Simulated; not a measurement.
# SbPd2, PBE: a self-consistent calculation at fixed positions

Program: an electronic-structure code (development build), plane waves with its own PAW datasets. The cell is a known structure type with other elements put in, then strained and with its atoms displaced. It was generated, and needn't be a real material.

## Input

Lengths are in Å, energies in eV and positions fractional. Keys for the starting density, mixing and convergence are left out.

```yaml
crystal:
  lattice:
    - [-0.025043, 3.294741, 3.251928]
    - [3.215801, -0.003769, 3.230654]
    - [3.220913, 3.278579, -0.008881]
  atoms:
    - { symbol: Sb, position: [0.046683, 0.005604, 0.971717] }
    - { symbol: Pd, position: [0.277457, 0.249217, 0.268927] }
    - { symbol: Pd, position: [0.782459, 0.702789, 0.740886] }
kpoints:
  mp_grid: { grid: [5, 5, 5], shift: [0.0, 0.0, 0.5] }
magnetization:
  spin_polarized: false
scf:
  occupations: { method: fermi_dirac, width: 0.0268 }
  lower_state_search: "off"
hamiltonian:
  pseudopotentials: { kind: paw }
  xc: pbe
basis:
  ecutwfc: 420
```

## Result

- Free energy: -20430.7247 eV per cell, -6810.2416 eV per atom (its zero depends on the PAW datasets)
- Energy extrapolated to zero smearing: -20430.7208 eV per cell
- Valence electrons: 51
- k-points at the start of the run: 63
- Spin: not polarised

Electrons near each atom are the smooth valence density's integral over a sphere (radii in Å: Sb 1.40, Pd 1.40). The spheres may overlap, only waves up to 11 Å⁻¹ are summed, and the values aren't ionic charges.

| Atom | Electrons |
|---|---|
| Sb 1 | 13.08 |
| Pd 2 | 17.14 |
| Pd 3 | 17.15 |

Long-wave Fourier components of the smooth valence density, as its integral over the cell times exp(-iG·r), in electrons:

| h k l | d, Å | Re | Im |
|---|---|---|---|
| 1 0 0 | 3.782 | 10.4 | -3.08 |
| 0 0 1 | 3.758 | 7.78 | 1.90 |
| 0 1 0 | 3.749 | 6.41 | -0.95 |
| 1 1 1 | 3.744 | 16.0 | -1.95 |
| 1 0 1 | 3.288 | -14.8 | 4.32 |
| 1 1 0 | 3.246 | -15.5 | -2.16 |
| 0 1 1 | 3.231 | -14.5 | -1.53 |
| 2 1 1 | 2.314 | 23.3 | -7.46 |
| 1 -1 0 | 2.312 | 23.4 | -7.68 |
| 0 1 -1 | 2.306 | 24.3 | 1.81 |
| 1 0 -1 | 2.300 | 23.7 | -5.89 |
| 1 1 2 | 2.298 | 23.8 | -1.52 |
| 1 2 1 | 2.279 | 23.2 | 0.12 |
| 2 0 1 | 1.984 | 6.04 | -2.60 |

This state isn't known to be the ground state.
